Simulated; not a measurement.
# Bi2Ag6Se4, r2SCAN with spin-orbit coupling: a self-consistent calculation at fixed positions

Program: an electronic-structure code (development build), plane waves with its own PAW datasets. The cell is a known structure type with other elements put in, then strained and with its atoms displaced. It was generated, and needn't be a real material.

## Input

Lengths are in Å, energies in eV and positions fractional. Keys for the starting density, mixing and convergence are left out.

```yaml
crystal:
  lattice:
    - [0.001952, 4.400906, 0.118725]
    - [7.925517, -2.196773, 0.029447]
    - [3.222591, -0.22297, -8.076101]
  atoms:
    - { symbol: Bi, position: [0.14664, 0.268119, 0.954664] }
    - { symbol: Bi, position: [0.866008, 0.72731, 0.047217] }
    - { symbol: Ag, position: [0.587574, 0.178345, 0.359954] }
    - { symbol: Ag, position: [0.416335, 0.824851, 0.644203] }
    - { symbol: Se, position: [0.510303, 0.029589, 0.774922] }
    - { symbol: Se, position: [0.485415, 0.963281, 0.228702] }
    - { symbol: Ag, position: [0.061781, 0.107421, 0.606201] }
    - { symbol: Ag, position: [0.930302, 0.883146, 0.401189] }
    - { symbol: Se, position: [0.191653, 0.390633, 0.314821] }
    - { symbol: Se, position: [0.794778, 0.61117, 0.692252] }
    - { symbol: Ag, position: [0.70026, 0.380585, 0.558853] }
    - { symbol: Ag, position: [0.308006, 0.620492, 0.439453] }
kpoints:
  mp_grid: { grid: [4, 3, 3], shift: [0.5, 0.0, 0.5] }
magnetization:
  noncollinear: true
  spin_orbit: true
scf:
  occupations: { method: fermi_dirac, width: 0.1215 }
hamiltonian:
  pseudopotentials: { kind: paw_fr }
  xc: r2scan
basis:
  ecutwfc: 500
```

## Result

- Free energy: -92230.6262 eV per cell, -7685.8855 eV per atom (its zero depends on the PAW datasets)
- Energy extrapolated to zero smearing: -92230.5743 eV per cell
- Valence electrons: 208
- k-points at the start of the run: 18
- Spin: spinor wavefunctions, with every site's spin moment under 0.01 μB

Electrons near each atom are the smooth valence density's integral over a sphere (radii in Å: Bi 1.40, Ag 1.40, Se 1.40). The spheres may overlap, only waves up to 11 Å⁻¹ are summed, and the values aren't ionic charges.

| Atom | Electrons |
|---|---|
| Bi 1 | 12.69 |
| Bi 2 | 12.68 |
| Ag 3 | 18.20 |
| Ag 4 | 18.26 |
| Se 5 | 15.24 |
| Se 6 | 15.18 |
| Ag 7 | 18.15 |
| Ag 8 | 18.15 |
| Se 9 | 15.09 |
| Se 10 | 15.07 |
| Ag 11 | 18.12 |
| Ag 12 | 18.16 |

Long-wave Fourier components of the smooth valence density, as its integral over the cell times exp(-iG·r), in electrons:

| h k l | d, Å | Re | Im |
|---|---|---|---|
| 0 0 1 | 8.103 | -65.1 | 0.83 |
| 0 1 0 | 7.394 | 19.6 | 1.46 |
| 0 1 1 | 6.822 | -3.82 | 1.19 |
| 0 1 -1 | 4.685 | 8.24 | -1.59 |
| 0 1 2 | 4.258 | -6.93 | -2.14 |
| 1 0 0 | 4.238 | -12.7 | 0.76 |
| 1 -1 0 | 4.190 | -10.8 | 0.10 |
| 0 0 2 | 4.051 | -1.86 | 1.18 |
| 1 -1 -1 | 3.981 | -3.06 | -2.69 |
| 0 2 1 | 3.943 | 8.72 | 0.03 |
| 1 0 1 | 3.836 | -2.21 | -1.96 |
| 0 2 0 | 3.697 | -2.39 | 1.03 |
| 1 0 -1 | 3.679 | 19.1 | -1.02 |
| 1 -1 1 | 3.508 | 21.8 | 0.33 |

This state isn't known to be the ground state.
